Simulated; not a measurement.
# HoSn3, PBE: a self-consistent calculation at fixed positions

Program: an electronic-structure code (development build), plane waves with its own PAW datasets. The cell is a known structure type with other elements put in, then strained and with its atoms displaced. It was generated, and needn't be a real material.

## Input

Lengths are in Å, energies in eV and positions fractional. Keys for the starting density, mixing and convergence are left out.

```yaml
crystal:
  lattice:
    - [4.657805, 0.076553, -0.037671]
    - [0.076553, 4.444997, 0.02768]
    - [-0.037671, 0.02768, 4.640546]
  atoms:
    - { symbol: Ho, position: [0.019318, 0.95961, 0.994595] }
    - { symbol: Sn, position: [0.98914, 0.565522, 0.487962] }
    - { symbol: Sn, position: [0.522797, 0.9829, 0.505532] }
    - { symbol: Sn, position: [0.525818, 0.495134, 0.895836] }
kpoints:
  mp_grid: { grid: [4, 4, 4], shift: [0.0, 0.5, 0.5] }
magnetization:
  spin_polarized: false
scf:
  occupations: { method: fermi_dirac }
  lower_state_search: "off"
hamiltonian:
  pseudopotentials: { kind: paw }
  xc: pbe
basis:
  ecutwfc: 420
```

## Result

- Free energy: -29390.5011 eV per cell, -7347.6253 eV per atom (its zero depends on the PAW datasets)
- Energy extrapolated to zero smearing: -29390.1873 eV per cell
- Valence electrons: 63
- k-points at the start of the run: 32
- Spin: not polarised

Electrons near each atom are the smooth valence density's integral over a sphere (radii in Å: Ho 1.40, Sn 1.40). The spheres may overlap, only waves up to 11 Å⁻¹ are summed, and the values aren't ionic charges.

| Atom | Electrons |
|---|---|
| Ho 1 | 19.08 |
| Sn 2 | 12.40 |
| Sn 3 | 12.38 |
| Sn 4 | 12.38 |

Long-wave Fourier components of the smooth valence density, as its integral over the cell times exp(-iG·r), in electrons:

| h k l | d, Å | Re | Im |
|---|---|---|---|
| 1 0 0 | 4.655 | 6.30 | 1.97 |
| 0 0 1 | 4.640 | 4.00 | 6.69 |
| 0 1 0 | 4.443 | 6.41 | 9.30 |
| 1 0 -1 | 3.314 | 8.17 | 3.32 |
| 1 1 0 | 3.270 | 5.88 | 4.07 |
| 1 0 1 | 3.260 | 6.49 | -8.15 |
| 0 1 1 | 3.229 | 6.42 | -4.87 |
| 0 1 -1 | 3.189 | 5.85 | 2.89 |
| 1 -1 0 | 3.161 | 5.55 | -8.64 |
| 1 1 -1 | 2.676 | 31.6 | -6.94 |
| 1 1 1 | 2.670 | 33.0 | 3.30 |
| 1 -1 -1 | 2.637 | 29.8 | -9.03 |
| 1 -1 1 | 2.588 | 30.6 | 0.82 |
| 2 0 0 | 2.328 | 29.0 | -5.56 |

This state isn't known to be the ground state.
